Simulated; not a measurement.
# PdAl, PBEsol: a self-consistent calculation at fixed positions

Program: an electronic-structure code (development build), plane waves with its own PAW datasets. The cell is a known structure type with other elements put in, at an estimated volume. It was generated, and needn't be a real material.

## Input

Lengths are in Å, energies in eV and positions fractional. Keys for the starting density, mixing and convergence are left out.

```yaml
crystal:
  lattice:
    - [3.0895565, 0.0, 0.0]
    - [0.0, 3.0895565, 0.0]
    - [0.0, 0.0, 3.0895565]
  atoms:
    - { symbol: Pd, position: [0.5, 0.5, 0.5] }
    - { symbol: Al, position: [0.0, 0.0, 0.0] }
kpoints:
  mp_grid: { grid: [6, 6, 6], shift: [0.5, 0.5, 0.5] }
magnetization:
  spin_polarized: false
scf:
  occupations: { method: fermi_dirac }
  lower_state_search: "off"
hamiltonian:
  pseudopotentials: { kind: paw }
  xc: pbesol
basis:
  ecutwfc: 420
```

## Result

- Free energy: -7432.9827 eV per cell, -3716.4914 eV per atom (its zero depends on the PAW datasets)
- Energy extrapolated to zero smearing: -7432.9714 eV per cell
- Valence electrons: 21
- k-points at the start of the run: 10
- Spin: not polarised

Electrons near each atom are the smooth valence density's integral over a sphere (radii in Å: Pd 1.40, Al 1.40). The spheres may overlap, only waves up to 11 Å⁻¹ are summed, and the values aren't ionic charges.

| Atom | Electrons |
|---|---|
| Pd 1 | 17.46 |
| Al 2 | 2.24 |

Long-wave Fourier components of the smooth valence density, as its integral over the cell times exp(-iG·r), in electrons:

| h k l | d, Å | Re | Im |
|---|---|---|---|
| 0 0 1 | 3.090 | -11.4 | 0.00 |
| 0 1 0 | 3.090 | -11.4 | 0.00 |
| 1 0 0 | 3.090 | -11.4 | 0.00 |
| 0 1 1 | 2.185 | 8.25 | 0.00 |
| 0 1 -1 | 2.185 | 8.25 | 0.00 |
| 1 0 1 | 2.185 | 8.25 | 0.00 |
| 1 0 -1 | 2.185 | 8.25 | 0.00 |
| 1 1 0 | 2.185 | 8.25 | 0.00 |
| 1 -1 0 | 2.185 | 8.25 | 0.00 |
| 1 1 1 | 1.784 | -6.24 | 0.00 |
| 1 1 -1 | 1.784 | -6.24 | 0.00 |
| 1 -1 1 | 1.784 | -6.24 | 0.00 |
| 1 -1 -1 | 1.784 | -6.24 | 0.00 |
| 0 0 2 | 1.545 | 4.40 | 0.00 |

This state isn't known to be the ground state.
